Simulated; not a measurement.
# Ge3Mn3Ho3, PBE: a self-consistent calculation at fixed positions

Program: an electronic-structure code (development build), plane waves with its own PAW datasets. The cell is a known structure type with other elements put in, then strained and with its atoms displaced. It was generated, and needn't be a real material.

## Input

Lengths are in Å, energies in eV and positions fractional. Keys for the starting density, mixing and convergence are left out.

```yaml
crystal:
  lattice:
    - [3.380414, 6.004, 0.081874]
    - [-3.277737, 5.944719, 0.069798]
    - [0.007206, 0.052252, 4.097556]
  atoms:
    - { symbol: Ge, position: [0.329951, 0.327653, 0.004562] }
    - { symbol: Ge, position: [0.670156, 0.65724, 0.008737] }
    - { symbol: Mn, position: [0.233589, 0.770931, 0.984651] }
    - { symbol: Mn, position: [0.76034, 0.003975, 0.991466] }
    - { symbol: Mn, position: [0.991821, 0.230872, 0.011083] }
    - { symbol: Ge, position: [0.998602, 0.996982, 0.492964] }
    - { symbol: Ho, position: [0.579682, 0.408069, 0.495304] }
    - { symbol: Ho, position: [0.402831, 0.011406, 0.497135] }
    - { symbol: Ho, position: [0.996855, 0.581985, 0.466633] }
kpoints:
  mp_grid: { grid: [3, 3, 5], shift: [0.5, 0.5, 0.5] }
magnetization:
  spin_polarized: false
scf:
  occupations: { method: fermi_dirac }
  lower_state_search: "off"
hamiltonian:
  pseudopotentials: { kind: paw }
  xc: pbe
basis:
  ecutwfc: 420
```

## Result

- Free energy: -58534.1140 eV per cell, -6503.7904 eV per atom (its zero depends on the PAW datasets)
- Energy extrapolated to zero smearing: -58533.0480 eV per cell
- Valence electrons: 150
- k-points at the start of the run: 23
- Spin: not polarised

Electrons near each atom are the smooth valence density's integral over a sphere (radii in Å: Ge 1.40, Mn 1.40, Ho 1.40). The spheres may overlap, only waves up to 11 Å⁻¹ are summed, and the values aren't ionic charges.

| Atom | Electrons |
|---|---|
| Ge 1 | 13.22 |
| Ge 2 | 13.16 |
| Mn 3 | 14.46 |
| Mn 4 | 14.46 |
| Mn 5 | 14.52 |
| Ge 6 | 13.27 |
| Ho 7 | 19.06 |
| Ho 8 | 19.06 |
| Ho 9 | 19.06 |

Long-wave Fourier components of the smooth valence density, as the integral over the cell of the density times exp(-iG·r), in electrons:

| h k l | d, Å | Re | Im |
|---|---|---|---|
| 1 1 0 | 5.972 | 3.19 | 0.23 |
| 1 0 0 | 5.859 | 3.42 | -0.50 |
| 0 1 0 | 5.772 | 3.58 | -3.02 |
| 0 0 1 | 4.096 | -0.43 | -4.64 |
| 2 1 0 | 3.444 | 2.90 | 7.31 |
| 1 1 1 | 3.419 | 3.51 | 2.10 |
| 1 2 0 | 3.391 | 6.42 | -6.66 |
| 1 0 1 | 3.382 | 4.08 | -1.51 |
| 0 1 1 | 3.356 | 2.78 | 4.36 |
| 1 1 -1 | 3.339 | 3.94 | -4.82 |
| 1 0 -1 | 3.333 | 2.31 | 4.73 |
| 1 -1 0 | 3.329 | 4.30 | -11.0 |
| 0 1 -1 | 3.326 | 3.50 | -2.44 |
| 2 2 0 | 2.986 | 17.8 | 0.08 |

This state isn't known to be the ground state. Spin polarisation was switched off, and a magnetic state may lie much lower.
